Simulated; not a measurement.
# Yb4Ni4Si4, a composed functional +U: a self-consistent calculation at fixed positions

Program: an electronic-structure code (development build), plane waves with its own PAW datasets. The cell is a known structure type with other elements put in, then strained and with its atoms displaced. It was generated, and needn't be a real material.

## Input

Lengths are in Å, energies in eV and positions fractional. Keys for the starting density, mixing and convergence are left out.

```yaml
crystal:
  lattice:
    - [6.765551, -0.013968, -0.066636]
    - [-0.00812, 3.946072, -0.023321]
    - [-0.076491, -0.046051, 7.708623]
  atoms:
    - { symbol: Yb, position: [0.030669, 0.259584, 0.679353] }
    - { symbol: Yb, position: [0.488219, 0.757714, 0.1791] }
    - { symbol: Yb, position: [0.5137, 0.25211, 0.819749] }
    - { symbol: Yb, position: [0.974142, 0.737232, 0.312998] }
    - { symbol: Ni, position: [0.119031, 0.271609, 0.079619] }
    - { symbol: Ni, position: [0.379396, 0.766808, 0.562702] }
    - { symbol: Ni, position: [0.640486, 0.244307, 0.443268] }
    - { symbol: Ni, position: [0.869933, 0.778694, 0.962624] }
    - { symbol: Si, position: [0.270741, 0.280415, 0.387835] }
    - { symbol: Si, position: [0.231501, 0.732038, 0.880079] }
    - { symbol: Si, position: [0.76473, 0.267426, 0.112358] }
    - { symbol: Si, position: [0.740486, 0.743796, 0.619738] }
kpoints:
  mp_grid: { grid: [3, 5, 3], shift: [0.5, 0.5, 0.5] }
magnetization:
  spin_polarized: false
scf:
  occupations: { method: fermi_dirac, width: 0.0361 }
hamiltonian:
  pseudopotentials: { kind: paw }
  xc:
    exchange: { pbe: { weight: 1.0, kappa: 0.817, mu: 0.2465 } }
    correlation: pbe
  hubbard:
    projectors: all-electron-ortho-atomic
    sites:
      - { species: Ni, l: d, u_eff: 1.64 }
      - { species: Yb, l: f, u_eff: 3.62 }
basis:
  ecutwfc: 420
```

## Result

- Free energy: -81287.7552 eV per cell, -6773.9796 eV per atom (its zero depends on the PAW datasets)
- Energy extrapolated to zero smearing: -81287.7338 eV per cell
- Valence electrons: 184
- k-points at the start of the run: 23
- Spin: not polarised

Electrons near each atom are the smooth valence density's integral over a sphere (radii in Å: Yb 1.40, Ni 1.38, Si 1.40). The spheres may overlap, only waves up to 11 Å⁻¹ are summed, and the values aren't ionic charges.

| Atom | Electrons |
|---|---|
| Yb 1 | 22.27 |
| Yb 2 | 22.26 |
| Yb 3 | 22.25 |
| Yb 4 | 22.28 |
| Ni 5 | 17.66 |
| Ni 6 | 17.66 |
| Ni 7 | 17.64 |
| Ni 8 | 17.70 |
| Si 9 | 3.47 |
| Si 10 | 3.46 |
| Si 11 | 3.59 |
| Si 12 | 3.45 |

Eigenvalues of the Hubbard occupation matrices (for one spin):

- Yb 1 4f: 0.97 0.98 0.98 0.98 0.99 0.99 0.99
- Yb 2 4f: 0.97 0.98 0.98 0.98 0.99 0.99 0.99
- Yb 3 4f: 0.97 0.98 0.98 0.98 0.99 0.99 0.99
- Yb 4 4f: 0.97 0.98 0.98 0.98 0.99 0.99 0.99
- Ni 5 3d: 0.86 0.87 0.89 0.91 0.92
- Ni 6 3d: 0.86 0.86 0.89 0.91 0.92
- Ni 7 3d: 0.86 0.87 0.90 0.90 0.92
- Ni 8 3d: 0.86 0.87 0.89 0.90 0.92

Long-wave Fourier components of the smooth valence density, as its integral over the cell times exp(-iG·r), in electrons:

| h k l | d, Å | Re | Im |
|---|---|---|---|
| 0 0 1 | 7.707 | 0.72 | -3.78 |
| 1 0 0 | 6.764 | 0.46 | 1.92 |
| 1 0 -1 | 5.135 | 4.14 | 5.49 |
| 1 0 1 | 5.035 | 12.7 | -3.39 |
| 0 1 0 | 3.946 | -0.11 | -0.18 |
| 0 0 2 | 3.853 | -4.14 | -8.11 |
| 0 1 -1 | 3.529 | -39.7 | 0.96 |
| 0 1 1 | 3.495 | 40.0 | 3.91 |
| 1 -1 0 | 3.415 | -1.71 | 4.56 |
| 1 1 0 | 3.402 | -6.62 | 0.89 |
| 2 0 0 | 3.382 | 60.2 | -1.03 |
| 1 0 -2 | 3.377 | 27.5 | 9.47 |
| 1 0 2 | 3.320 | -28.8 | 1.56 |
| 1 1 -1 | 3.136 | -27.3 | 1.23 |

This state isn't known to be the ground state.
